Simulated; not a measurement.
# F12Sb2Cu, a composed functional: a self-consistent calculation at fixed positions

Program: an electronic-structure code (development build), plane waves with its own PAW datasets. The cell is a known structure type with other elements put in, at an estimated volume. It was generated, and needn't be a real material.

## Input

Lengths are in Å, energies in eV and positions fractional. Keys for the starting density, mixing and convergence are left out.

```yaml
crystal:
  lattice:
    - [5.103234, 0.0, 0.0]
    - [2.299027, 4.948298, 0.0]
    - [0.163161, 2.241931, 8.443407]
  atoms:
    - { symbol: F, position: [0.323, 0.245, 0.223] }
    - { symbol: F, position: [0.677, 0.755, 0.777] }
    - { symbol: F, position: [0.134, 0.789, 0.286] }
    - { symbol: F, position: [0.866, 0.211, 0.714] }
    - { symbol: F, position: [0.682, 0.764, 0.126] }
    - { symbol: F, position: [0.318, 0.236, 0.874] }
    - { symbol: F, position: [0.771, 0.237, 0.37] }
    - { symbol: F, position: [0.229, 0.763, 0.63] }
    - { symbol: Sb, position: [0.7261, 0.01872, 0.22639] }
    - { symbol: Sb, position: [0.2739, 0.98128, 0.77361] }
    - { symbol: F, position: [0.684, 0.773, 0.427] }
    - { symbol: F, position: [0.316, 0.227, 0.573] }
    - { symbol: F, position: [0.8, 0.25, 0.048] }
    - { symbol: F, position: [0.2, 0.75, 0.952] }
    - { symbol: Cu, position: [0.5, 0.5, 0.5] }
kpoints:
  mp_grid: { grid: [4, 4, 2], shift: [0.0, 0.5, 0.0] }
magnetization:
  spin_polarized: false
scf:
  occupations: { method: fermi_dirac }
  lower_state_search: "off"
hamiltonian:
  pseudopotentials: { kind: paw }
  xc: { exchange: r2scan, correlation: pbesol }
basis:
  ecutwfc: 500
```

## Result

- Free energy: -29387.6379 eV per cell, -1959.1759 eV per atom (its zero depends on the PAW datasets)
- Energy extrapolated to zero smearing: -29387.5493 eV per cell
- Valence electrons: 133
- k-points at the start of the run: 16
- Spin: not polarised

Electrons near each atom are the smooth valence density's integral over a sphere (radii in Å: F 0.96, Sb 1.40, Cu 1.40). The spheres may overlap, only waves up to 11 Å⁻¹ are summed, and the values aren't ionic charges.

| Atom | Electrons |
|---|---|
| F 1 | 6.75 |
| F 2 | 6.75 |
| F 3 | 6.75 |
| F 4 | 6.75 |
| F 5 | 6.75 |
| F 6 | 6.75 |
| F 7 | 6.75 |
| F 8 | 6.75 |
| Sb 9 | 13.86 |
| Sb 10 | 13.86 |
| F 11 | 6.76 |
| F 12 | 6.76 |
| F 13 | 6.74 |
| F 14 | 6.74 |
| Cu 15 | 18.01 |

Long-wave Fourier components of the smooth valence density, as the integral over the cell of the density times exp(-iG·r), in electrons:

| h k l | d, Å | Re | Im |
|---|---|---|---|
| 0 0 1 | 8.443 | -13.6 | 0.00 |
| 0 1 0 | 4.783 | 13.4 | 0.00 |
| 0 1 1 | 4.712 | 15.9 | 0.00 |
| 1 0 0 | 4.608 | -21.6 | 0.00 |
| 1 1 0 | 4.392 | 15.6 | 0.00 |
| 0 0 2 | 4.222 | -10.3 | 0.00 |
| 1 0 -1 | 4.215 | -10.0 | 0.00 |
| 1 1 1 | 4.153 | 10.3 | 0.00 |
| 1 0 1 | 3.894 | 41.1 | 0.00 |
| 0 1 -1 | 3.767 | 17.7 | 0.00 |
| 1 1 -1 | 3.682 | -38.6 | 0.00 |
| 0 1 2 | 3.666 | -38.1 | 0.00 |
| 1 1 2 | 3.294 | 19.7 | 0.00 |
| 1 0 -2 | 3.269 | -16.7 | 0.00 |

This state isn't known to be the ground state.
